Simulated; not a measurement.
# ISr2N, PBE: a self-consistent calculation at fixed positions

Program: an electronic-structure code (development build), plane waves with its own PAW datasets. The cell is strained, with displaced atoms. It was generated, and needn't be a real material.

## Input

Lengths are in Å, energies in eV and positions fractional. Keys for the starting density, mixing and convergence are left out.

```yaml
crystal:
  lattice:
    - [4.08618, 0.029026, 0.004376]
    - [-2.017952, 3.445551, -0.074791]
    - [-0.008361, -2.467576, 7.883007]
  atoms:
    - { symbol: I, position: [0.015185, 0.992775, 0.977696] }
    - { symbol: Sr, position: [0.196831, 0.455153, 0.662731] }
    - { symbol: Sr, position: [0.782637, 0.532024, 0.336769] }
    - { symbol: "N", position: [0.485644, 0.988599, 0.495379] }
kpoints:
  mp_grid: { grid: [5, 6, 3], shift: [0.5, 0.0, 0.5] }
magnetization:
  spin_polarized: false
scf:
  occupations: { method: fermi_dirac }
  lower_state_search: "off"
hamiltonian:
  pseudopotentials: { kind: paw }
  xc: pbe
basis:
  ecutwfc: 420
```

## Result

- Free energy: -14989.5863 eV per cell, -3747.3966 eV per atom (its zero depends on the PAW datasets)
- Energy extrapolated to zero smearing: -14989.5863 eV per cell
- Valence electrons: 42
- k-points at the start of the run: 46
- Spin: not polarised

Electrons near each atom are the smooth valence density's integral over a sphere (radii in Å: I 1.40, Sr 1.40, N 1.02). The spheres may overlap, only waves up to 11 Å⁻¹ are summed, and the values aren't ionic charges.

| Atom | Electrons |
|---|---|
| I 1 | 15.17 |
| Sr 2 | 8.11 |
| Sr 3 | 8.10 |
| N 4 | 4.65 |

Long-wave Fourier components of the smooth valence density, as its integral over the cell times exp(-iG·r), in electrons:

| h k l | d, Å | Re | Im |
|---|---|---|---|
| 0 0 1 | 7.830 | 1.54 | 2.04 |
| 0 0 2 | 3.915 | 10.7 | 3.68 |
| 1 0 0 | 3.491 | 10.2 | -1.29 |
| 1 -1 0 | 3.446 | 6.87 | -1.67 |
| 0 1 -1 | 3.441 | 10.5 | -1.11 |
| 1 0 -1 | 3.408 | 4.63 | -3.04 |
| 1 -1 1 | 3.372 | 6.19 | -0.05 |
| 0 1 0 | 3.280 | 4.73 | 0.37 |
| 0 1 -2 | 3.035 | 19.8 | -2.11 |
| 1 0 1 | 3.007 | 20.1 | 1.32 |
| 1 -1 -1 | 2.974 | 21.2 | -2.65 |
| 1 0 -2 | 2.853 | 12.1 | -3.27 |
| 1 -1 2 | 2.836 | 14.1 | 1.30 |
| 0 1 1 | 2.731 | 11.8 | 1.65 |

This state isn't known to be the ground state.
